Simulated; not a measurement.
# Al4Au4, PBEsol with spin-orbit coupling: a self-consistent calculation at fixed positions

Program: an electronic-structure code (development build), plane waves with its own PAW datasets. The cell is a crystal's, with a point defect. It was generated, and needn't be a real material.

## Input

Lengths are in Å, energies in eV and positions fractional. Keys for the starting density, mixing and convergence are left out.

```yaml
crystal:
  lattice:
    - [6.339801, -0.036197, 0.079631]
    - [-0.018826, 3.209672, -0.015343]
    - [-0.264644, -0.027154, 6.311578]
  atoms:
    - { symbol: Al, position: [0.310994, 0.225212, 0.939565] }
    - { symbol: Al, position: [0.67262, 0.741799, 0.063385] }
    - { symbol: Au, position: [0.436268, 0.28137, 0.313725] }
    - { symbol: Au, position: [0.542056, 0.851384, 0.689432] }
    - { symbol: Al, position: [0.96915, 0.247705, 0.189321] }
    - { symbol: Au, position: [0.001802, 0.789138, 0.840086] }
    - { symbol: Al, position: [0.795327, 0.265068, 0.562218] }
    - { symbol: Au, position: [0.185908, 0.741871, 0.459529] }
kpoints:
  mp_grid: { grid: [3, 6, 3], shift: [0.0, 0.0, 0.0] }
magnetization:
  noncollinear: true
  spin_orbit: true
scf:
  occupations: { method: fermi_dirac }
hamiltonian:
  pseudopotentials: { kind: paw_fr }
  xc: pbesol
basis:
  ecutwfc: 420
```

## Result

- Free energy: -54273.9272 eV per cell, -6784.2409 eV per atom (its zero depends on the PAW datasets)
- Energy extrapolated to zero smearing: -54273.8965 eV per cell
- Valence electrons: 88
- k-points at the start of the run: 28
- Spin: spinor wavefunctions, with every site's spin moment under 0.01 μB

Electrons near each atom are the smooth valence density's integral over a sphere (radii in Å: Al 1.40, Au 1.40). The spheres may overlap, only waves up to 11 Å⁻¹ are summed, and the values aren't ionic charges.

| Atom | Electrons |
|---|---|
| Al 1 | 2.39 |
| Al 2 | 2.35 |
| Au 3 | 18.26 |
| Au 4 | 18.24 |
| Al 5 | 2.30 |
| Au 6 | 18.13 |
| Al 7 | 2.49 |
| Au 8 | 18.24 |

Long-wave Fourier components of the smooth valence density, as its integral over the cell times exp(-iG·r), in electrons:

| h k l | d, Å | Re | Im |
|---|---|---|---|
| 1 0 0 | 6.337 | -7.46 | -15.6 |
| 0 0 1 | 6.314 | -17.4 | 8.92 |
| 1 0 -1 | 4.540 | 24.0 | 3.54 |
| 1 0 1 | 4.409 | 0.48 | 22.3 |
| 0 1 0 | 3.209 | 7.39 | 20.9 |
| 2 0 0 | 3.169 | 22.0 | -6.08 |
| 0 0 2 | 3.157 | -11.0 | 16.5 |
| 1 -1 0 | 2.877 | -5.51 | -13.2 |
| 0 1 -1 | 2.872 | 25.2 | -14.6 |
| 2 0 -1 | 2.866 | -3.87 | -6.14 |
| 1 0 -2 | 2.860 | 2.66 | -19.9 |
| 0 1 1 | 2.850 | -24.1 | 6.85 |
| 1 1 0 | 2.849 | 1.61 | 19.1 |
| 2 0 1 | 2.799 | 17.3 | 18.9 |

This state isn't known to be the ground state.
